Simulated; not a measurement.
# Pt2Y2Ge2, PBE: a self-consistent calculation at fixed positions

Program: an electronic-structure code (development build), plane waves with its own PAW datasets. The cell is a known structure type with other elements put in, at an estimated volume. It was generated, and needn't be a real material.

## Input

Lengths are in Å, energies in eV and positions fractional. Keys for the starting density, mixing and convergence are left out.

```yaml
crystal:
  lattice:
    - [4.284783, 0.0, 0.0]
    - [-2.142391, 3.710733, 0.0]
    - [0.0, 0.0, 7.695457]
  atoms:
    - { symbol: Pt, position: [0.3333, 0.6667, 0.25] }
    - { symbol: Pt, position: [0.6666, 0.3333, 0.75] }
    - { symbol: "Y", position: [0.0, 0.0, 0.0] }
    - { symbol: "Y", position: [0.0, 0.0, 0.5] }
    - { symbol: Ge, position: [0.3333, 0.6667, 0.75] }
    - { symbol: Ge, position: [0.6666, 0.3333, 0.25] }
kpoints:
  mp_grid: { grid: [5, 5, 3], shift: [0.0, 0.0, 0.0] }
magnetization:
  spin_polarized: false
scf:
  occupations: { method: fermi_dirac, width: 0.0443 }
  lower_state_search: "off"
hamiltonian:
  pseudopotentials: { kind: paw }
  xc: pbe
basis:
  ecutwfc: 420
```

## Result

- Free energy: -41339.7154 eV per cell, -6889.9526 eV per atom (its zero depends on the PAW datasets)
- Energy extrapolated to zero smearing: -41339.6998 eV per cell
- Valence electrons: 86
- k-points at the start of the run: 18
- Spin: not polarised

Electrons near each atom are the smooth valence density's integral over a sphere (radii in Å: Pt 1.40, Y 1.40, Ge 1.40). The spheres may overlap, only waves up to 11 Å⁻¹ are summed, and the values aren't ionic charges.

| Atom | Electrons |
|---|---|
| Pt 1 | 17.18 |
| Pt 2 | 17.18 |
| Y 3 | 8.83 |
| Y 4 | 8.83 |
| Ge 5 | 13.23 |
| Ge 6 | 13.23 |

Long-wave Fourier components of the smooth valence density, as the integral over the cell of the density times exp(-iG·r), in electrons:

| h k l | d, Å | Re | Im |
|---|---|---|---|
| 0 0 2 | 3.848 | -34.8 | 0.00 |
| 0 1 0 | 3.711 | -10.7 | 0.00 |
| 1 0 0 | 3.711 | -10.7 | -0.01 |
| 1 -1 0 | 3.711 | -10.7 | -0.01 |
| 0 1 1 | 3.342 | 2.90 | 0.00 |
| 0 1 -1 | 3.342 | -2.90 | 0.00 |
| 1 0 1 | 3.342 | -2.90 | 0.00 |
| 1 0 -1 | 3.342 | 2.90 | 0.00 |
| 1 -1 1 | 3.342 | 2.90 | 0.00 |
| 1 -1 -1 | 3.342 | -2.90 | 0.00 |
| 0 1 2 | 2.671 | 27.6 | 0.00 |
| 0 1 -2 | 2.671 | 27.6 | 0.00 |
| 1 0 2 | 2.671 | 27.6 | 0.01 |
| 1 0 -2 | 2.671 | 27.6 | 0.01 |

This state isn't known to be the ground state.
